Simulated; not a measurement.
# Cs4B2As4, r2SCAN: a self-consistent calculation at fixed positions

Program: an electronic-structure code (development build), plane waves with its own PAW datasets. The cell is a known structure type with other elements put in, at an estimated volume, with no exact symmetry. It was generated, and needn't be a real material.

## Input

Lengths are in Å, energies in eV and positions fractional. Keys for the starting density, mixing and convergence are left out.

```yaml
crystal:
  lattice:
    - [0.00421987, -0.00415005, 6.76412996]
    - [6.79721467, -3.63764314, 3.3885394]
    - [6.7839357, 3.62065895, -3.3800468]
  atoms:
    - { symbol: Cs, position: [0.367963, 0.980384, 0.702452] }
    - { symbol: Cs, position: [0.681627, 0.967068, 0.320954] }
    - { symbol: Cs, position: [0.18098, 0.709001, 0.043497] }
    - { symbol: Cs, position: [0.828909, 0.301595, 0.978289] }
    - { symbol: B, position: [0.255082, 0.501362, 0.532602] }
    - { symbol: B, position: [0.792631, 0.479439, 0.520571] }
    - { symbol: As, position: [0.337754, 0.767306, 0.432315] }
    - { symbol: As, position: [0.645218, 0.241979, 0.592633] }
    - { symbol: As, position: [0.187676, 0.436593, 0.735612] }
    - { symbol: As, position: [0.849741, 0.571808, 0.246716] }
kpoints:
  mp_grid: { grid: [4, 3, 3], shift: [0.0, 0.0, 0.5] }
magnetization:
  spin_polarized: false
scf:
  occupations: { method: fermi_dirac, width: 0.0214 }
  lower_state_search: "off"
hamiltonian:
  pseudopotentials: { kind: paw }
  xc: r2scan
basis:
  ecutwfc: 500
```

## Result

- Free energy: -42514.5185 eV per cell, -4251.4518 eV per atom (its zero depends on the PAW datasets)
- Energy extrapolated to zero smearing: -42514.5129 eV per cell
- Valence electrons: 102
- k-points at the start of the run: 19
- Spin: not polarised

Electrons near each atom are the smooth valence density's integral over a sphere (radii in Å: Cs 1.40, B 1.15, As 1.40). The spheres may overlap, only waves up to 11 Å⁻¹ are summed, and the values aren't ionic charges.

| Atom | Electrons |
|---|---|
| Cs 1 | 6.70 |
| Cs 2 | 6.70 |
| Cs 3 | 6.70 |
| Cs 4 | 6.71 |
| B 5 | 2.58 |
| B 6 | 2.19 |
| As 7 | 13.91 |
| As 8 | 13.88 |
| As 9 | 14.23 |
| As 10 | 13.90 |

Long-wave Fourier components of the smooth valence density, as its integral over the cell times exp(-iG·r), in electrons:

| h k l | d, Å | Re | Im |
|---|---|---|---|
| 0 1 1 | 6.791 | 23.0 | -1.70 |
| 0 1 0 | 6.405 | -18.3 | 2.67 |
| 0 0 1 | 6.392 | -21.4 | 2.03 |
| 1 1 0 | 6.058 | 1.04 | 2.93 |
| 1 0 -1 | 6.052 | 0.18 | 8.26 |
| 1 1 -1 | 4.950 | 6.88 | -4.56 |
| 1 0 0 | 4.944 | -2.78 | -1.47 |
| 1 2 0 | 4.005 | 25.4 | -4.19 |
| 1 -1 -1 | 3.998 | 22.2 | -0.77 |
| 1 1 1 | 3.995 | -19.7 | 0.83 |
| 1 0 -2 | 3.995 | -16.2 | -1.84 |
| 0 2 1 | 3.845 | -10.2 | -2.35 |
| 0 1 2 | 3.836 | -6.76 | 5.82 |
| 1 2 1 | 3.764 | 0.22 | 1.90 |

This state isn't known to be the ground state.
